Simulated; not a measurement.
# Ag4Ti4O12, PBE +U: a self-consistent calculation at fixed positions

Program: an electronic-structure code (development build), plane waves with its own PAW datasets. The cell is a known structure type with other elements put in, at an estimated volume. It was generated, and needn't be a real material.

## Input

Lengths are in Å, energies in eV and positions fractional. Keys for the starting density, mixing and convergence are left out.

```yaml
crystal:
  lattice:
    - [2.5861258, 4.4793035, 0.0]
    - [7.75837739, -4.4793035, 0.0]
    - [-2.5861258, 1.4931015, 4.74074094]
  atoms:
    - { symbol: Ag, position: [0.0, 0.3557, 0.0671] }
    - { symbol: Ag, position: [0.5, 0.8557, 0.0671] }
    - { symbol: Ag, position: [0.0, 0.6443, 0.9329] }
    - { symbol: Ag, position: [0.5, 0.1443, 0.9329] }
    - { symbol: Ti, position: [0.0, 0.1451, 0.4353] }
    - { symbol: Ti, position: [0.5, 0.6451, 0.4353] }
    - { symbol: Ti, position: [0.0, 0.8549, 0.5647] }
    - { symbol: Ti, position: [0.5, 0.3549, 0.5647] }
    - { symbol: O, position: [0.168685, 0.393575, 0.73905] }
    - { symbol: O, position: [0.668685, 0.893575, 0.73905] }
    - { symbol: O, position: [0.136495, 0.088395, 0.73905] }
    - { symbol: O, position: [0.636495, 0.588395, 0.73905] }
    - { symbol: O, position: [0.19482, 0.75708, 0.73905] }
    - { symbol: O, position: [0.69482, 0.25708, 0.73905] }
    - { symbol: O, position: [0.331315, 0.106425, 0.26095] }
    - { symbol: O, position: [0.831315, 0.606425, 0.26095] }
    - { symbol: O, position: [0.363505, 0.411605, 0.26095] }
    - { symbol: O, position: [0.863505, 0.911605, 0.26095] }
    - { symbol: O, position: [0.30518, 0.74292, 0.26095] }
    - { symbol: O, position: [0.80518, 0.24292, 0.26095] }
kpoints:
  mp_grid: { grid: [4, 3, 4], shift: [0.5, 0.0, 0.0] }
magnetization:
  spin_polarized: true
scf:
  occupations: { method: cold, width: 0.0331 }
hamiltonian:
  pseudopotentials: { kind: paw }
  xc: pbe
  hubbard: { projectors: atomic, sites: [{ species: Ti, l: d, u_eff: 3.03 }] }
basis:
  ecutwfc: 420
```

## Result

- Free energy: -47158.8111 eV per cell, -2357.9406 eV per atom (its zero depends on the PAW datasets)
- Energy extrapolated to zero smearing: -47158.8109 eV per cell
- Valence electrons: 196
- k-points at the start of the run: 24
- Spin: collinear
- Total spin moment of the cell: about 4.0 μB

Electrons near each atom are the smooth valence density's integral over a sphere (radii in Å: Ag 1.40, Ti 1.40, O 0.95). The spheres may overlap, only waves up to 11 Å⁻¹ are summed, and the values aren't ionic charges. The spin moments are the program's own, from other spheres that don't overlap.

| Atom | Electrons | Spin moment, μB |
|---|---|---|
| Ag 1 | 18.33 | 0.44 |
| Ag 2 | 18.33 | 0.44 |
| Ag 3 | 18.33 | 0.44 |
| Ag 4 | 18.33 | 0.44 |
| Ti 5 | 11.71 | 0.00 |
| Ti 6 | 11.71 | 0.00 |
| Ti 7 | 11.71 | 0.00 |
| Ti 8 | 11.71 | 0.00 |
| O 9 | 5.71 | 0.16 |
| O 10 | 5.71 | 0.16 |
| O 11 | 5.71 | 0.16 |
| O 12 | 5.71 | 0.16 |
| O 13 | 5.71 | 0.16 |
| O 14 | 5.71 | 0.16 |
| O 15 | 5.71 | 0.16 |
| O 16 | 5.71 | 0.16 |
| O 17 | 5.71 | 0.16 |
| O 18 | 5.71 | 0.16 |
| O 19 | 5.71 | 0.16 |
| O 20 | 5.71 | 0.16 |

Long-wave Fourier components of the smooth valence density, as its integral over the cell times exp(-iG·r), in electrons:

| h k l | d, Å | Re | Im |
|---|---|---|---|
| 0 0 1 | 4.741 | 18.8 | 0.00 |
| 1 -1 0 | 4.272 | -11.7 | 0.00 |
| 1 1 0 | 4.272 | -11.7 | 0.00 |
| 0 2 -1 | 4.272 | -11.7 | 0.00 |
| 1 -1 1 | 3.790 | -28.6 | 0.00 |
| 1 1 -1 | 3.790 | -28.6 | 0.00 |
| 0 2 0 | 3.790 | -28.6 | 0.00 |
| 1 -1 -1 | 2.785 | -60.7 | 0.00 |
| 0 2 -2 | 2.785 | -60.7 | 0.00 |
| 1 1 1 | 2.785 | -60.7 | 0.00 |
| 2 0 0 | 2.586 | 46.9 | 0.00 |
| 1 -3 1 | 2.586 | 46.9 | 0.00 |
| 1 3 -1 | 2.586 | 46.9 | 0.00 |
| 1 -1 2 | 2.401 | 1.58 | 0.00 |

This state isn't known to be the ground state.
